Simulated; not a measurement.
# Nb4Cr4N4, PBE: a self-consistent calculation at fixed positions

Program: an electronic-structure code (development build), plane waves with its own PAW datasets. The cell matches entry 2101587 of the Crystallography Open Database, at 1.041 times its volume per atom.

## Input

Lengths are in Å, energies in eV and positions fractional. Keys for the starting density, mixing and convergence are left out.

```yaml
crystal:
  lattice:
    - [4.340359, 0.0, 0.0]
    - [0.0, 4.340359, 0.0]
    - [0.0, 0.0, 7.458566]
  atoms:
    - { symbol: Nb, position: [0.0, 0.5, 0.675] }
    - { symbol: Nb, position: [0.5, 0.0, 0.675] }
    - { symbol: Nb, position: [0.0, 0.0, 0.325] }
    - { symbol: Nb, position: [0.5, 0.5, 0.325] }
    - { symbol: Cr, position: [0.0, 0.0, 0.915] }
    - { symbol: Cr, position: [0.5, 0.5, 0.915] }
    - { symbol: Cr, position: [0.0, 0.5, 0.095] }
    - { symbol: Cr, position: [0.5, 0.0, 0.095] }
    - { symbol: "N", position: [0.0, 0.0, 0.625] }
    - { symbol: "N", position: [0.5, 0.5, 0.625] }
    - { symbol: "N", position: [0.0, 0.5, 0.375] }
    - { symbol: "N", position: [0.5, 0.0, 0.375] }
kpoints:
  mp_grid: { grid: [4, 4, 3], shift: [0.0, 0.0, 0.5] }
magnetization:
  spin_polarized: false
scf:
  occupations: { method: fermi_dirac }
  lower_state_search: "off"
hamiltonian:
  pseudopotentials: { kind: paw }
  xc: pbe
basis:
  ecutwfc: 420
```

## Result

- Free energy: -33264.8141 eV per cell, -2772.0678 eV per atom (its zero depends on the PAW datasets)
- Energy extrapolated to zero smearing: -33264.7201 eV per cell
- Valence electrons: 128
- k-points at the start of the run: 12
- Spin: not polarised

Electrons near each atom are the smooth valence density's integral over a sphere (radii in Å: Nb 1.40, Cr 1.40, N 1.02). The spheres may overlap, only waves up to 11 Å⁻¹ are summed, and the values aren't ionic charges.

| Atom | Electrons |
|---|---|
| Nb 1 | 11.61 |
| Nb 2 | 11.61 |
| Nb 3 | 11.65 |
| Nb 4 | 11.65 |
| Cr 5 | 13.65 |
| Cr 6 | 13.65 |
| Cr 7 | 13.74 |
| Cr 8 | 13.74 |
| N 9 | 5.03 |
| N 10 | 5.03 |
| N 11 | 5.05 |
| N 12 | 5.05 |

Long-wave Fourier components of the smooth valence density, as the integral over the cell of the density times exp(-iG·r), in electrons:

| h k l | d, Å | Re | Im |
|---|---|---|---|
| 0 0 1 | 7.459 | 9.88 | -1.39 |
| 0 0 2 | 3.729 | -1.36 | -1.16 |
| 1 1 1 | 2.838 | 0.60 | 5.77 |
| 1 1 -1 | 2.838 | 0.60 | -5.77 |
| 1 -1 1 | 2.838 | 0.60 | 5.77 |
| 1 -1 -1 | 2.838 | 0.60 | -5.77 |
| 0 0 3 | 2.486 | 24.8 | 0.40 |
| 1 1 2 | 2.370 | 1.77 | 33.3 |
| 1 1 -2 | 2.370 | 1.77 | -33.3 |
| 1 -1 2 | 2.370 | 1.77 | 33.3 |
| 1 -1 -2 | 2.370 | 1.77 | -33.3 |
| 0 2 0 | 2.170 | 55.1 | 0.00 |
| 2 0 0 | 2.170 | 55.1 | 0.00 |
| 0 2 1 | 2.084 | 9.44 | -0.76 |

This state isn't known to be the ground state. Spin polarisation was switched off, and a magnetic state may lie much lower.
